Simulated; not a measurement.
# N4Fe8C3, r2SCAN: a self-consistent calculation at fixed positions

Program: an electronic-structure code (development build), plane waves with its own PAW datasets. The cell is a known structure type with other elements put in, at an estimated volume. It was generated, and needn't be a real material.

## Input

Lengths are in Å, energies in eV and positions fractional. Keys for the starting density, mixing and convergence are left out.

```yaml
crystal:
  lattice:
    - [3.052548, 0.0, 0.0]
    - [-1.526274, 2.643587, 0.0]
    - [0.0, -1.762388, 17.450823]
  atoms:
    - { symbol: "N", position: [0.0992, 0.1984, 0.2976] }
    - { symbol: "N", position: [0.9008, 0.8016, 0.7024] }
    - { symbol: Fe, position: [0.1502, 0.3004, 0.4506] }
    - { symbol: Fe, position: [0.8498, 0.6996, 0.5494] }
    - { symbol: "N", position: [0.7212, 0.4424, 0.1636] }
    - { symbol: "N", position: [0.2788, 0.5576, 0.8364] }
    - { symbol: Fe, position: [0.776, 0.552, 0.328] }
    - { symbol: Fe, position: [0.224, 0.448, 0.672] }
    - { symbol: C, position: [0.8117, 0.6234, 0.4351] }
    - { symbol: C, position: [0.1883, 0.3766, 0.5649] }
    - { symbol: Fe, position: [0.6851, 0.3702, 0.0553] }
    - { symbol: Fe, position: [0.3149, 0.6298, 0.9447] }
    - { symbol: Fe, position: [0.0634, 0.1268, 0.1902] }
    - { symbol: Fe, position: [0.9366, 0.8732, 0.8098] }
    - { symbol: C, position: [0.0, 0.0, 0.0] }
kpoints:
  mp_grid: { grid: [7, 7, 1], shift: [0.0, 0.0, 0.5] }
magnetization:
  spin_polarized: false
scf:
  occupations: { method: fermi_dirac }
  lower_state_search: "off"
hamiltonian:
  pseudopotentials: { kind: paw }
  xc: r2scan
basis:
  ecutwfc: 500
```

## Result

- Free energy: -38175.8162 eV per cell, -2545.0544 eV per atom (its zero depends on the PAW datasets)
- Energy extrapolated to zero smearing: -38175.6087 eV per cell
- Valence electrons: 160
- k-points at the start of the run: 16
- Spin: not polarised

Electrons near each atom are the smooth valence density's integral over a sphere (radii in Å: N 1.02, Fe 1.40, C 1.06). The spheres may overlap, only waves up to 11 Å⁻¹ are summed, and the values aren't ionic charges.

| Atom | Electrons |
|---|---|
| N 1 | 5.12 |
| N 2 | 5.12 |
| Fe 3 | 17.42 |
| Fe 4 | 17.42 |
| N 5 | 5.15 |
| N 6 | 5.15 |
| Fe 7 | 17.03 |
| Fe 8 | 17.03 |
| C 9 | 4.46 |
| C 10 | 4.46 |
| Fe 11 | 16.43 |
| Fe 12 | 16.43 |
| Fe 13 | 17.08 |
| Fe 14 | 17.08 |
| C 15 | 3.96 |

Long-wave Fourier components of the smooth valence density, as its integral over the cell times exp(-iG·r), in electrons:

| h k l | d, Å | Re | Im |
|---|---|---|---|
| 0 0 1 | 17.451 | -4.76 | 0.00 |
| 0 0 2 | 8.725 | 5.61 | 0.00 |
| 0 0 3 | 5.817 | -0.87 | 0.00 |
| 0 0 4 | 4.363 | 6.28 | 0.00 |
| 0 0 5 | 3.490 | 4.05 | 0.00 |
| 0 0 6 | 2.909 | 25.4 | 0.00 |
| 0 1 -1 | 2.640 | 34.3 | 0.00 |
| 1 0 0 | 2.640 | 34.3 | 0.00 |
| 1 -1 0 | 2.640 | 34.3 | 0.00 |
| 0 1 0 | 2.630 | -30.9 | 0.00 |
| 1 0 -1 | 2.630 | -30.9 | 0.00 |
| 1 -1 1 | 2.630 | -30.9 | 0.00 |
| 0 1 -2 | 2.591 | -0.29 | 0.00 |
| 1 0 1 | 2.591 | -0.29 | 0.00 |

This state isn't known to be the ground state.
